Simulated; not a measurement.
# Cs2PtCl5As, ωPBEh: a self-consistent calculation at fixed positions

Program: an electronic-structure code (development build), plane waves with its own PAW datasets. The cell is a crystal's, with a point defect. It was generated, and needn't be a real material.

## Input

Lengths are in Å, energies in eV and positions fractional. Keys for the starting density, mixing and convergence are left out.

```yaml
crystal:
  lattice:
    - [0.023147, 5.075835, 5.044175]
    - [5.105326, -0.0047, 5.072022]
    - [5.107334, 5.105689, -0.006708]
  atoms:
    - { symbol: Cs, position: [0.250657, 0.244683, 0.231111] }
    - { symbol: Cs, position: [0.762798, 0.76999, 0.740662] }
    - { symbol: Pt, position: [0.012782, 0.002153, 0.973377] }
    - { symbol: Cl, position: [0.744662, 0.264477, 0.227081] }
    - { symbol: Cl, position: [0.287365, 0.759206, 0.252988] }
    - { symbol: Cl, position: [0.238282, 0.768265, 0.742504] }
    - { symbol: Cl, position: [0.75943, 0.24515, 0.758219] }
    - { symbol: Cl, position: [0.263601, 0.242419, 0.756987] }
    - { symbol: As, position: [0.750335, 0.76433, 0.223753] }
kpoints:
  mp_grid: { grid: [2, 2, 2], shift: [0, 0, 0] }
magnetization:
  spin_polarized: false
scf:
  occupations: { method: fermi_dirac, width: 0.0134 }
hamiltonian:
  pseudopotentials: { kind: paw }
  xc: wpbeh
total_charge: -1
basis:
  ecutwfc: 420
```

## Result

The hybrid ran on the mesh above. Its free energy and density were then corrected to a 3×3×3 mesh, by adding the change that a PBE run showed between the two meshes.

- Free energy: -34120.4151 eV per cell, -3791.1572 eV per atom (its zero depends on the PAW datasets)
- Valence electrons: 87
- k-points at the start of the run: 8
- Spin: not polarised

Electrons near each atom are the smooth valence density's integral over a sphere (radii in Å: Cs 1.40, Pt 1.40, Cl 1.28, As 1.40). The spheres may overlap, only waves up to 11 Å⁻¹ are summed, and the values aren't ionic charges.

| Atom | Electrons |
|---|---|
| Cs 1 | 6.71 |
| Cs 2 | 6.71 |
| Pt 3 | 16.85 |
| Cl 4 | 6.18 |
| Cl 5 | 6.18 |
| Cl 6 | 6.25 |
| Cl 7 | 6.23 |
| Cl 8 | 6.26 |
| As 9 | 13.76 |

Long-wave Fourier components of the smooth valence density, as its integral over the cell times exp(-iG·r), in electrons:

| h k l | d, Å | Re | Im |
|---|---|---|---|
| 0 0 1 | 5.884 | 18.9 | -4.60 |
| 0 1 0 | 5.881 | 18.7 | 7.00 |
| 1 1 1 | 5.874 | 11.2 | 8.61 |
| 1 0 0 | 5.838 | 14.6 | 6.19 |
| 0 1 1 | 5.095 | 21.3 | 2.29 |
| 1 0 1 | 5.093 | 21.3 | 5.77 |
| 1 1 0 | 5.061 | 6.74 | -1.22 |
| 1 1 2 | 3.611 | 18.1 | 6.56 |
| 0 1 -1 | 3.602 | 4.82 | -2.75 |
| 1 2 1 | 3.598 | 4.43 | -0.48 |
| 1 -1 0 | 3.593 | 18.5 | -0.62 |
| 1 0 -1 | 3.583 | 4.60 | -2.60 |
| 2 1 1 | 3.578 | 5.35 | 3.39 |
| 1 0 2 | 3.078 | 14.9 | -3.32 |

This state isn't known to be the ground state.
